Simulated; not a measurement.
# K2La2O4, r2SCAN: a self-consistent calculation at fixed positions

Program: an electronic-structure code (development build), plane waves with its own PAW datasets. The cell is a known structure type with other elements put in, at an estimated volume, with no exact symmetry. It was generated, and needn't be a real material.

## Input

Lengths are in Å, energies in eV and positions fractional. Keys for the starting density, mixing and convergence are left out.

```yaml
crystal:
  lattice:
    - [5.34984219, 3.11914183, -0.06706435]
    - [-1.79222191, 3.13462933, 0.04602993]
    - [1.68796581, 1.0742746, 6.09304516]
  atoms:
    - { symbol: K, position: [0.007645, 0.984887, 0.991686] }
    - { symbol: K, position: [0.505486, 0.477969, 0.978327] }
    - { symbol: La, position: [0.97991, 0.51729, 0.505337] }
    - { symbol: La, position: [0.52059, 0.990091, 0.510002] }
    - { symbol: O, position: [0.262471, 0.56294, 0.681149] }
    - { symbol: O, position: [0.760509, 0.016444, 0.725377] }
    - { symbol: O, position: [0.219051, 0.953271, 0.291738] }
    - { symbol: O, position: [0.727267, 0.515918, 0.280752] }
kpoints:
  mp_grid: { grid: [3, 5, 3], shift: [0.0, 0.5, 0.5] }
magnetization:
  spin_polarized: false
scf:
  occupations: { method: gaussian, width: 0.1117 }
  lower_state_search: "off"
hamiltonian:
  pseudopotentials: { kind: paw }
  xc: r2scan
basis:
  ecutwfc: 500
```

## Result

- Free energy: -17899.8732 eV per cell, -2237.4841 eV per atom (its zero depends on the PAW datasets)
- Energy extrapolated to zero smearing: -17899.8732 eV per cell
- Valence electrons: 64
- k-points at the start of the run: 23
- Spin: not polarised

Electrons near each atom are the smooth valence density's integral over a sphere (radii in Å: K 1.40, La 1.40, O 0.95). The spheres may overlap, only waves up to 11 Å⁻¹ are summed, and the values aren't ionic charges.

| Atom | Electrons |
|---|---|
| K 1 | 7.93 |
| K 2 | 7.93 |
| La 3 | 8.38 |
| La 4 | 8.39 |
| O 5 | 5.72 |
| O 6 | 5.74 |
| O 7 | 5.65 |
| O 8 | 5.69 |

Long-wave Fourier components of the smooth valence density, as the integral over the cell of the density times exp(-iG·r), in electrons:

| h k l | d, Å | Re | Im |
|---|---|---|---|
| 0 0 1 | 6.113 | -7.44 | 1.83 |
| 1 0 0 | 5.905 | 0.24 | 1.98 |
| 1 0 1 | 5.080 | -0.42 | -1.19 |
| 1 0 -1 | 3.723 | 0.43 | 1.14 |
| 0 1 0 | 3.610 | 0.24 | 4.12 |
| 0 1 1 | 3.144 | 1.58 | -1.46 |
| 1 0 2 | 3.126 | -1.55 | -0.93 |
| 1 1 0 | 3.080 | 7.29 | 0.97 |
| 1 -1 0 | 3.080 | 1.01 | -1.87 |
| 0 1 -1 | 3.074 | 0.24 | -2.71 |
| 0 0 2 | 3.056 | 2.57 | 0.20 |
| 2 0 1 | 3.042 | 2.64 | 0.64 |
| 1 1 1 | 2.973 | -0.36 | 1.03 |
| 2 0 0 | 2.953 | -0.07 | -2.55 |

This state isn't known to be the ground state.
